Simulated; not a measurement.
# ZnSi2Te4, BLYP: a self-consistent calculation at fixed positions

Program: an electronic-structure code (development build), plane waves with its own PAW datasets. The cell is a known structure type with other elements put in, at an estimated volume. It was generated, and needn't be a real material.

## Input

Lengths are in Å, energies in eV and positions fractional. Keys for the starting density, mixing and convergence are left out.

```yaml
crystal:
  lattice:
    - [0.0, 5.876345, 0.0]
    - [5.876345, 0.0, 0.0]
    - [2.938173, 2.938173, -5.69503]
  atoms:
    - { symbol: Zn, position: [0.0, 0.0, 0.0] }
    - { symbol: Si, position: [0.75, 0.25, 0.5] }
    - { symbol: Si, position: [0.5, 0.5, 0.0] }
    - { symbol: Te, position: [0.395, 0.405, 0.73] }
    - { symbol: Te, position: [0.595, 0.125, 0.27] }
    - { symbol: Te, position: [0.875, 0.865, 0.73] }
    - { symbol: Te, position: [0.135, 0.605, 0.27] }
kpoints:
  mp_grid: { grid: [4, 4, 3], shift: [0.0, 0.0, 0.0] }
magnetization:
  spin_polarized: false
scf:
  occupations: { method: tetrahedron }
  lower_state_search: "off"
hamiltonian:
  pseudopotentials: { kind: paw }
  xc: blyp
basis:
  ecutwfc: 420
```

## Result

- Free energy: -32594.2890 eV per cell, -4656.3270 eV per atom (its zero depends on the PAW datasets)
- Valence electrons: 84
- k-points at the start of the run: 26
- Spin: not polarised

Electrons near each atom are the smooth valence density's integral over a sphere (radii in Å: Zn 1.40, Si 1.40, Te 1.40). The spheres may overlap, only waves up to 11 Å⁻¹ are summed, and the values aren't ionic charges.

| Atom | Electrons |
|---|---|
| Zn 1 | 11.22 |
| Si 2 | 3.54 |
| Si 3 | 3.56 |
| Te 4 | 14.28 |
| Te 5 | 14.28 |
| Te 6 | 14.28 |
| Te 7 | 14.28 |

Long-wave Fourier components of the smooth valence density, as its integral over the cell times exp(-iG·r), in electrons:

| h k l | d, Å | Re | Im |
|---|---|---|---|
| 0 0 1 | 5.695 | 3.85 | 0.01 |
| 0 1 0 | 5.222 | 4.61 | -1.29 |
| 1 0 0 | 5.222 | 4.61 | 1.30 |
| 0 1 1 | 5.222 | 4.61 | 1.29 |
| 1 0 1 | 5.222 | 4.61 | -1.29 |
| 1 -1 0 | 4.155 | 10.0 | 0.00 |
| 1 1 1 | 4.155 | 10.0 | 0.00 |
| 1 -1 1 | 3.357 | 11.7 | 40.6 |
| 1 -1 -1 | 3.357 | 11.7 | -40.6 |
| 1 1 0 | 3.357 | 11.7 | 40.6 |
| 1 1 2 | 3.357 | 11.7 | -40.5 |
| 0 1 2 | 3.189 | 10.6 | -1.85 |
| 0 1 -1 | 3.189 | 10.6 | 1.85 |
| 1 0 2 | 3.189 | 10.6 | 1.85 |

This state isn't known to be the ground state.
